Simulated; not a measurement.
# Ni2AgGe2, PBE: a self-consistent calculation at fixed positions

Program: an electronic-structure code (development build), plane waves with its own PAW datasets. The cell is a known structure type with other elements put in, then strained and with its atoms displaced. It was generated, and needn't be a real material.

## Input

Lengths are in Å, energies in eV and positions fractional. Keys for the starting density, mixing and convergence are left out.

```yaml
crystal:
  lattice:
    - [0.061768, 4.01311, 0.010223]
    - [4.135571, 0.061768, 0.034172]
    - [2.058501, 2.025422, -4.733828]
  atoms:
    - { symbol: Ni, position: [0.783214, 0.308732, 0.436599] }
    - { symbol: Ni, position: [0.268167, 0.825079, 0.469449] }
    - { symbol: Ag, position: [0.040913, 0.047773, 0.964393] }
    - { symbol: Ge, position: [0.350199, 0.317434, 0.260829] }
    - { symbol: Ge, position: [0.667773, 0.596934, 0.769557] }
kpoints:
  mp_grid: { grid: [5, 5, 4], shift: [0.5, 0.0, 0.5] }
magnetization:
  spin_polarized: false
scf:
  occupations: { method: fermi_dirac }
  lower_state_search: "off"
hamiltonian:
  pseudopotentials: { kind: paw }
  xc: pbe
basis:
  ecutwfc: 420
```

## Result

- Free energy: -27858.0149 eV per cell, -5571.6030 eV per atom (its zero depends on the PAW datasets)
- Energy extrapolated to zero smearing: -27857.9755 eV per cell
- Valence electrons: 83
- k-points at the start of the run: 50
- Spin: not polarised

Electrons near each atom are the smooth valence density's integral over a sphere (radii in Å: Ni 1.38, Ag 1.40, Ge 1.40). The spheres may overlap, only waves up to 11 Å⁻¹ are summed, and the values aren't ionic charges.

| Atom | Electrons |
|---|---|
| Ni 1 | 17.83 |
| Ni 2 | 18.08 |
| Ag 3 | 17.94 |
| Ge 4 | 14.06 |
| Ge 5 | 13.02 |

Long-wave Fourier components of the smooth valence density, as its integral over the cell times exp(-iG·r), in electrons:

| h k l | d, Å | Re | Im |
|---|---|---|---|
| 0 0 1 | 4.755 | -14.2 | -5.79 |
| 0 1 0 | 3.814 | 1.97 | -8.64 |
| 0 1 1 | 3.768 | -6.94 | -3.45 |
| 1 0 0 | 3.703 | 3.66 | -3.24 |
| 1 0 1 | 3.690 | -2.17 | 2.53 |
| 1 1 1 | 2.923 | 3.91 | 5.67 |
| 1 -1 0 | 2.836 | 4.20 | -12.2 |
| 0 1 -1 | 2.536 | 22.6 | -1.63 |
| 1 1 0 | 2.507 | 24.7 | -20.5 |
| 0 1 2 | 2.496 | 27.1 | 3.51 |
| 1 0 -1 | 2.493 | 20.4 | -2.81 |
| 1 0 2 | 2.482 | 15.3 | -1.64 |
| 1 1 2 | 2.474 | 40.6 | -0.93 |
| 1 -1 1 | 2.445 | 33.1 | 14.6 |

This state isn't known to be the ground state.
